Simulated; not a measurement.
# Cd2, a composed functional: a self-consistent calculation at fixed positions

Program: an electronic-structure code (development build), plane waves with its own PAW datasets. The cell is a known structure type with other elements put in, then strained and with its atoms displaced. It was generated, and needn't be a real material.

## Input

Lengths are in Å, energies in eV and positions fractional. Keys for the starting density, mixing and convergence are left out.

```yaml
crystal:
  lattice:
    - [3.155289, 0.018039, 0.021639]
    - [-1.562022, 2.81004, -0.004314]
    - [0.040169, 0.013944, 5.886605]
  atoms:
    - { symbol: Cd, position: [0.318969, 0.666389, 0.269846] }
    - { symbol: Cd, position: [0.744333, 0.401216, 0.757135] }
kpoints:
  mp_grid: { grid: [6, 6, 3], shift: [0.0, 0.5, 0.5] }
magnetization:
  spin_polarized: false
scf:
  occupations: { method: fermi_dirac, width: 0.0972 }
  lower_state_search: "off"
hamiltonian:
  pseudopotentials: { kind: paw }
  xc: { exchange: r2scan, correlation: pbe }
basis:
  ecutwfc: 500
```

## Result

- Free energy: -16535.3974 eV per cell, -8267.6987 eV per atom (its zero depends on the PAW datasets)
- Energy extrapolated to zero smearing: -16535.3884 eV per cell
- Valence electrons: 40
- k-points at the start of the run: 54
- Spin: not polarised

Electrons near each atom are the smooth valence density's integral over a sphere (radii in Å: Cd 1.40). The spheres may overlap, only waves up to 11 Å⁻¹ are summed, and the values aren't ionic charges.

| Atom | Electrons |
|---|---|
| Cd 1 | 18.60 |
| Cd 2 | 18.60 |

Long-wave Fourier components of the smooth valence density, as its integral over the cell times exp(-iG·r), in electrons:

| h k l | d, Å | Re | Im |
|---|---|---|---|
| 0 0 1 | 5.886 | -1.41 | 0.12 |
| 0 0 2 | 2.943 | -26.1 | 4.47 |
| 0 1 0 | 2.819 | -16.9 | 3.65 |
| 1 0 0 | 2.766 | -5.76 | 1.16 |
| 1 -1 0 | 2.740 | -14.2 | -0.19 |
| 0 1 1 | 2.547 | 17.4 | -5.32 |
| 0 1 -1 | 2.538 | -16.7 | 2.14 |
| 1 0 1 | 2.518 | -21.7 | 6.32 |
| 1 -1 1 | 2.493 | 19.7 | -1.41 |
| 1 0 -1 | 2.490 | 22.7 | -2.60 |
| 1 -1 -1 | 2.475 | -18.5 | -1.82 |
| 0 1 2 | 2.040 | 10.8 | -4.34 |
| 0 1 -2 | 2.031 | 13.8 | -0.59 |
| 1 0 2 | 2.030 | 5.46 | -2.11 |

This state isn't known to be the ground state.
